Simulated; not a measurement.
# As4Ru2, r2SCAN: a self-consistent calculation at fixed positions

Program: an electronic-structure code (development build), plane waves with its own PAW datasets. The cell is a crystal's, with a point defect. It was generated, and needn't be a real material.

## Input

Lengths are in Å, energies in eV and positions fractional. Keys for the starting density, mixing and convergence are left out.

```yaml
crystal:
  lattice:
    - [5.356978, -0.052184, -0.115511]
    - [-0.059448, 6.205768, -0.002081]
    - [-0.063173, -0.000999, 2.851414]
  atoms:
    - { symbol: As, position: [0.98979, 0.000348, 0.991127] }
    - { symbol: Ru, position: [0.469837, 0.498047, 0.513022] }
    - { symbol: As, position: [0.18629, 0.380618, 0.969975] }
    - { symbol: Ru, position: [0.810339, 0.634597, 0.113374] }
    - { symbol: As, position: [0.687534, 0.194483, 0.53713] }
    - { symbol: As, position: [0.317588, 0.806542, 0.513098] }
kpoints:
  mp_grid: { grid: [4, 3, 6], shift: [0.0, 0.5, 0.5] }
magnetization:
  spin_polarized: false
scf:
  occupations: { method: methfessel_paxton, width: 0.0268 }
  lower_state_search: "off"
hamiltonian:
  pseudopotentials: { kind: paw }
  xc: r2scan
basis:
  ecutwfc: 500
```

## Result

- Free energy: -31233.8166 eV per cell, -5205.6361 eV per atom (its zero depends on the PAW datasets)
- Energy extrapolated to zero smearing: -31233.8165 eV per cell
- Valence electrons: 92
- k-points at the start of the run: 36
- Spin: not polarised

Electrons near each atom are the smooth valence density's integral over a sphere (radii in Å: As 1.40, Ru 1.40). The spheres may overlap, only waves up to 11 Å⁻¹ are summed, and the values aren't ionic charges.

| Atom | Electrons |
|---|---|
| As 1 | 14.40 |
| Ru 2 | 16.55 |
| As 3 | 14.79 |
| Ru 4 | 15.32 |
| As 5 | 14.41 |
| As 6 | 14.57 |

Long-wave Fourier components of the smooth valence density, as its integral over the cell times exp(-iG·r), in electrons:

| h k l | d, Å | Re | Im |
|---|---|---|---|
| 0 1 0 | 6.205 | -10.6 | 1.18 |
| 1 0 0 | 5.352 | -0.61 | -0.93 |
| 1 -1 0 | 4.092 | 9.50 | 3.55 |
| 1 1 0 | 4.015 | 18.4 | 3.57 |
| 0 2 0 | 3.102 | 4.22 | 0.66 |
| 0 0 1 | 2.849 | -2.19 | 0.17 |
| 1 -2 0 | 2.707 | -21.5 | -2.84 |
| 2 0 0 | 2.676 | -8.20 | 4.25 |
| 1 2 0 | 2.662 | 33.5 | -2.83 |
| 0 1 -1 | 2.591 | -5.92 | -4.57 |
| 0 1 1 | 2.588 | 7.04 | 1.72 |
| 1 0 -1 | 2.562 | 24.5 | 2.52 |
| 2 -1 0 | 2.475 | 25.6 | -0.85 |
| 1 0 1 | 2.471 | 34.0 | -2.67 |

This state isn't known to be the ground state.
